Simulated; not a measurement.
# Ga2Sb2Li2, PBE: a self-consistent calculation at fixed positions

Program: an electronic-structure code (development build), plane waves with its own PAW datasets. The cell is a known structure type with other elements put in, then strained and with its atoms displaced. It was generated, and needn't be a real material.

## Input

Lengths are in Å, energies in eV and positions fractional. Keys for the starting density, mixing and convergence are left out.

```yaml
crystal:
  lattice:
    - [4.469528, 0.006232, -0.016582]
    - [-2.229367, 3.936379, -0.029726]
    - [-0.02694, -0.071321, 7.301269]
  atoms:
    - { symbol: Ga, position: [0.381252, 0.675357, 0.082717] }
    - { symbol: Ga, position: [0.710453, 0.295099, 0.584042] }
    - { symbol: Sb, position: [0.343938, 0.643807, 0.437881] }
    - { symbol: Sb, position: [0.654875, 0.315982, 0.942044] }
    - { symbol: Li, position: [0.90793, 0.965806, 0.269588] }
    - { symbol: Li, position: [0.005596, 0.982593, 0.738415] }
kpoints:
  mp_grid: { grid: [5, 5, 3], shift: [0.0, 0.5, 0.0] }
magnetization:
  spin_polarized: false
scf:
  occupations: { method: fermi_dirac }
  lower_state_search: "off"
hamiltonian:
  pseudopotentials: { kind: paw }
  xc: pbe
basis:
  ecutwfc: 420
```

## Result

- Free energy: -20944.7547 eV per cell, -3490.7924 eV per atom (its zero depends on the PAW datasets)
- Energy extrapolated to zero smearing: -20944.7017 eV per cell
- Valence electrons: 62
- k-points at the start of the run: 38
- Spin: not polarised

Electrons near each atom are the smooth valence density's integral over a sphere (radii in Å: Ga 1.40, Sb 1.40, Li 1.40). The spheres may overlap, only waves up to 11 Å⁻¹ are summed, and the values aren't ionic charges.

| Atom | Electrons |
|---|---|
| Ga 1 | 12.05 |
| Ga 2 | 12.03 |
| Sb 3 | 13.22 |
| Sb 4 | 13.19 |
| Li 5 | 2.74 |
| Li 6 | 2.59 |

Long-wave Fourier components of the smooth valence density, as its integral over the cell times exp(-iG·r), in electrons:

| h k l | d, Å | Re | Im |
|---|---|---|---|
| 0 0 1 | 7.300 | -0.34 | -0.23 |
| 0 1 0 | 3.939 | -14.4 | -1.42 |
| 1 0 0 | 3.892 | -18.2 | 4.04 |
| 1 -1 0 | 3.883 | -16.6 | 6.25 |
| 0 0 2 | 3.650 | 21.0 | -3.00 |
| 0 1 -1 | 3.495 | -15.5 | -1.92 |
| 1 0 -1 | 3.457 | 8.32 | -1.60 |
| 0 1 1 | 3.439 | 15.5 | 1.67 |
| 1 -1 1 | 3.433 | 17.1 | -7.68 |
| 1 -1 -1 | 3.424 | -12.2 | -0.67 |
| 1 0 1 | 3.412 | -17.4 | 3.96 |
| 0 1 -2 | 2.704 | -12.2 | -1.61 |
| 1 0 -2 | 2.684 | -16.0 | -0.68 |
| 1 -1 2 | 2.664 | -10.5 | 5.95 |

This state isn't known to be the ground state.
